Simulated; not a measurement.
# PbGe6Cr6, a composed functional: a self-consistent calculation at fixed positions

Program: an electronic-structure code (development build), plane waves with its own PAW datasets. The cell is a known structure type with other elements put in, at an estimated volume. It was generated, and needn't be a real material.

## Input

Lengths are in Å, energies in eV and positions fractional. Keys for the starting density, mixing and convergence are left out.

```yaml
crystal:
  lattice:
    - [2.616585, 4.532054, 0.0]
    - [-2.616585, 4.532054, 0.0]
    - [0.0, 0.0, 8.397059]
  atoms:
    - { symbol: Pb, position: [0.0, 0.0, 0.0] }
    - { symbol: Ge, position: [0.3333, 0.3334, 0.5] }
    - { symbol: Ge, position: [0.6666, 0.6667, 0.5] }
    - { symbol: Ge, position: [0.3333, 0.3334, 0.0] }
    - { symbol: Ge, position: [0.6666, 0.6667, 0.0] }
    - { symbol: Ge, position: [0.0, 0.0, 0.346] }
    - { symbol: Ge, position: [0.0, 0.0, 0.654] }
    - { symbol: Cr, position: [0.5, 0.5, 0.259] }
    - { symbol: Cr, position: [0.5, 0.0, 0.259] }
    - { symbol: Cr, position: [0.0, 0.5, 0.259] }
    - { symbol: Cr, position: [0.0, 0.5, 0.741] }
    - { symbol: Cr, position: [0.5, 0.0, 0.741] }
    - { symbol: Cr, position: [0.5, 0.5, 0.741] }
kpoints:
  mp_grid: { grid: [4, 4, 2], shift: [0.0, 0.0, 0.5] }
magnetization:
  spin_polarized: false
scf:
  occupations: { method: fermi_dirac }
  lower_state_search: "off"
hamiltonian:
  pseudopotentials: { kind: paw }
  xc: { exchange: r2scan, correlation: pbe }
basis:
  ecutwfc: 500
```

## Result

- Free energy: -58022.5916 eV per cell, -4463.2763 eV per atom (its zero depends on the PAW datasets)
- Energy extrapolated to zero smearing: -58022.4404 eV per cell
- Valence electrons: 182
- k-points at the start of the run: 7
- Spin: not polarised

Electrons near each atom are the smooth valence density's integral over a sphere (radii in Å: Pb 1.40, Ge 1.40, Cr 1.40). The spheres may overlap, only waves up to 11 Å⁻¹ are summed, and the values aren't ionic charges.

| Atom | Electrons |
|---|---|
| Pb 1 | 12.04 |
| Ge 2 | 13.22 |
| Ge 3 | 13.22 |
| Ge 4 | 13.14 |
| Ge 5 | 13.14 |
| Ge 6 | 13.08 |
| Ge 7 | 13.08 |
| Cr 8 | 13.56 |
| Cr 9 | 13.56 |
| Cr 10 | 13.56 |
| Cr 11 | 13.56 |
| Cr 12 | 13.56 |
| Cr 13 | 13.56 |

Long-wave Fourier components of the smooth valence density, as its integral over the cell times exp(-iG·r), in electrons:

| h k l | d, Å | Re | Im |
|---|---|---|---|
| 0 0 1 | 8.397 | -6.79 | 0.00 |
| 0 1 0 | 4.532 | -12.7 | 0.01 |
| 1 0 0 | 4.532 | -12.7 | -0.01 |
| 1 1 0 | 4.532 | -12.7 | 0.00 |
| 0 0 2 | 4.199 | -20.0 | 0.00 |
| 0 1 1 | 3.988 | -1.87 | 0.00 |
| 0 1 -1 | 3.988 | -1.87 | 0.00 |
| 1 0 1 | 3.988 | -1.87 | 0.00 |
| 1 0 -1 | 3.988 | -1.87 | 0.00 |
| 1 1 1 | 3.988 | -1.87 | 0.00 |
| 1 1 -1 | 3.988 | -1.87 | 0.00 |
| 0 1 2 | 3.080 | 0.07 | 0.01 |
| 0 1 -2 | 3.080 | 0.07 | 0.01 |
| 1 0 2 | 3.080 | 0.07 | -0.01 |

This state isn't known to be the ground state.
